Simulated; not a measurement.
# ErB2Co3, PBE: a self-consistent calculation at fixed positions

Program: an electronic-structure code (development build), plane waves with its own PAW datasets. The cell matches entry 1511011 of the Crystallography Open Database, at 0.986 times its volume per atom.

## Input

Lengths are in Å, energies in eV and positions fractional. Keys for the starting density, mixing and convergence are left out.

```yaml
crystal:
  lattice:
    - [2.490863, 4.314299, 0.0]
    - [-2.490863, 4.314299, 0.0]
    - [0.0, 0.0, 3.009337]
  atoms:
    - { symbol: Er, position: [0.0, 0.0, 0.0] }
    - { symbol: B, position: [0.3333, 0.3334, 0.0] }
    - { symbol: B, position: [0.6666, 0.6667, 0.0] }
    - { symbol: Co, position: [0.5, 0.5, 0.5] }
    - { symbol: Co, position: [0.5, 0.0, 0.5] }
    - { symbol: Co, position: [0.0, 0.5, 0.5] }
kpoints:
  mp_grid: { grid: [4, 4, 6], shift: [0.0, 0.0, 0.5] }
magnetization:
  spin_polarized: false
scf:
  occupations: { method: fermi_dirac }
  lower_state_search: "off"
hamiltonian:
  pseudopotentials: { kind: paw }
  xc: pbe
basis:
  ecutwfc: 420
```

## Result

- Free energy: -27778.9099 eV per cell, -4629.8183 eV per atom (its zero depends on the PAW datasets)
- Energy extrapolated to zero smearing: -27778.5832 eV per cell
- Valence electrons: 79
- k-points at the start of the run: 21
- Spin: not polarised

Electrons near each atom are the smooth valence density's integral over a sphere (radii in Å: Er 1.40, B 1.15, Co 1.39). The spheres may overlap, only waves up to 11 Å⁻¹ are summed, and the values aren't ionic charges.

| Atom | Electrons |
|---|---|
| Er 1 | 20.12 |
| B 2 | 3.05 |
| B 3 | 3.05 |
| Co 4 | 17.41 |
| Co 5 | 17.41 |
| Co 6 | 17.41 |

Long-wave Fourier components of the smooth valence density, as its integral over the cell times exp(-iG·r), in electrons:

| h k l | d, Å | Re | Im |
|---|---|---|---|
| 0 1 0 | 4.314 | 0.95 | 0.00 |
| 1 0 0 | 4.314 | 0.95 | 0.00 |
| 1 1 0 | 4.314 | 0.95 | 0.00 |
| 0 0 1 | 3.009 | -20.6 | 0.00 |
| 1 -1 0 | 2.491 | 3.16 | 0.00 |
| 1 2 0 | 2.491 | 3.16 | 0.00 |
| 2 1 0 | 2.491 | 3.16 | 0.00 |
| 0 1 1 | 2.468 | 22.9 | 0.00 |
| 0 1 -1 | 2.468 | 22.9 | 0.00 |
| 1 0 1 | 2.468 | 22.9 | 0.00 |
| 1 0 -1 | 2.468 | 22.9 | 0.00 |
| 1 1 1 | 2.468 | 22.9 | 0.00 |
| 1 1 -1 | 2.468 | 22.9 | 0.00 |
| 0 2 0 | 2.157 | 40.8 | 0.00 |

This state isn't known to be the ground state.
